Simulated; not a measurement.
# F6TmHoRb2, r2SCAN: a self-consistent calculation at fixed positions

Program: an electronic-structure code (development build), plane waves with its own PAW datasets. The cell is disordered. It was generated, and needn't be a real material.

## Input

Lengths are in Å, energies in eV and positions fractional. Keys for the starting density, mixing and convergence are left out.

```yaml
crystal:
  lattice:
    - [7.026245, 0.490274, -0.789185]
    - [0.242865, 6.170021, 0.100599]
    - [0.093238, -1.35149, 4.352827]
  atoms:
    - { symbol: F, position: [0.001427, 0.74988, 0.206907] }
    - { symbol: F, position: [0.479659, 0.501865, 0.33109] }
    - { symbol: F, position: [0.718223, 0.34372, 0.640922] }
    - { symbol: F, position: [0.120936, 0.968928, 0.407364] }
    - { symbol: F, position: [0.944345, 0.389601, 0.696642] }
    - { symbol: F, position: [0.268899, 0.96705, 0.715867] }
    - { symbol: Tm, position: [0.75276, 0.752744, 0.733451] }
    - { symbol: Ho, position: [0.874338, 0.264215, 0.136644] }
    - { symbol: Rb, position: [0.271675, 0.566203, 0.830149] }
    - { symbol: Rb, position: [0.470109, 0.066735, 0.305571] }
kpoints:
  mp_grid: { grid: [3, 3, 4], shift: [0.0, 0.5, 0.5] }
magnetization:
  spin_polarized: false
scf:
  occupations: { method: fermi_dirac }
  lower_state_search: standard
hamiltonian:
  pseudopotentials: { kind: paw }
  xc: r2scan
basis:
  ecutwfc: 500
```

## Result

- Free energy: -35664.2743 eV per cell, -3566.4274 eV per atom (its zero depends on the PAW datasets)
- Energy extrapolated to zero smearing: -35663.9019 eV per cell
- Valence electrons: 104
- k-points at the start of the run: 18
- Spin: not polarised

Electrons near each atom are the smooth valence density's integral over a sphere (radii in Å: F 0.96, Tm 1.40, Ho 1.40, Rb 1.40). The spheres may overlap, only waves up to 11 Å⁻¹ are summed, and the values aren't ionic charges.

| Atom | Electrons |
|---|---|
| F 1 | 6.69 |
| F 2 | 6.70 |
| F 3 | 6.82 |
| F 4 | 6.71 |
| F 5 | 6.84 |
| F 6 | 6.70 |
| Tm 7 | 20.78 |
| Ho 8 | 18.77 |
| Rb 9 | 7.52 |
| Rb 10 | 7.51 |

Long-wave Fourier components of the smooth valence density, as its integral over the cell times exp(-iG·r), in electrons:

| h k l | d, Å | Re | Im |
|---|---|---|---|
| 1 0 0 | 7.024 | 14.3 | 22.0 |
| 0 1 0 | 5.910 | -3.80 | 1.72 |
| 1 1 0 | 4.712 | 4.34 | -16.1 |
| 0 0 1 | 4.362 | -4.40 | 7.77 |
| 1 -1 0 | 4.354 | -3.25 | -6.10 |
| 0 1 -1 | 4.079 | 16.3 | 1.78 |
| 1 0 -1 | 3.847 | 17.9 | 6.68 |
| 1 1 -1 | 3.746 | -3.53 | 26.6 |
| 1 0 1 | 3.579 | -0.82 | 0.94 |
| 2 0 0 | 3.512 | -12.2 | 17.2 |
| 1 -1 1 | 3.343 | -9.53 | 24.8 |
| 2 1 0 | 3.131 | 10.8 | -21.4 |
| 0 1 1 | 3.127 | -21.3 | -10.0 |
| 0 2 0 | 2.955 | -14.3 | 11.3 |

This state isn't known to be the ground state.
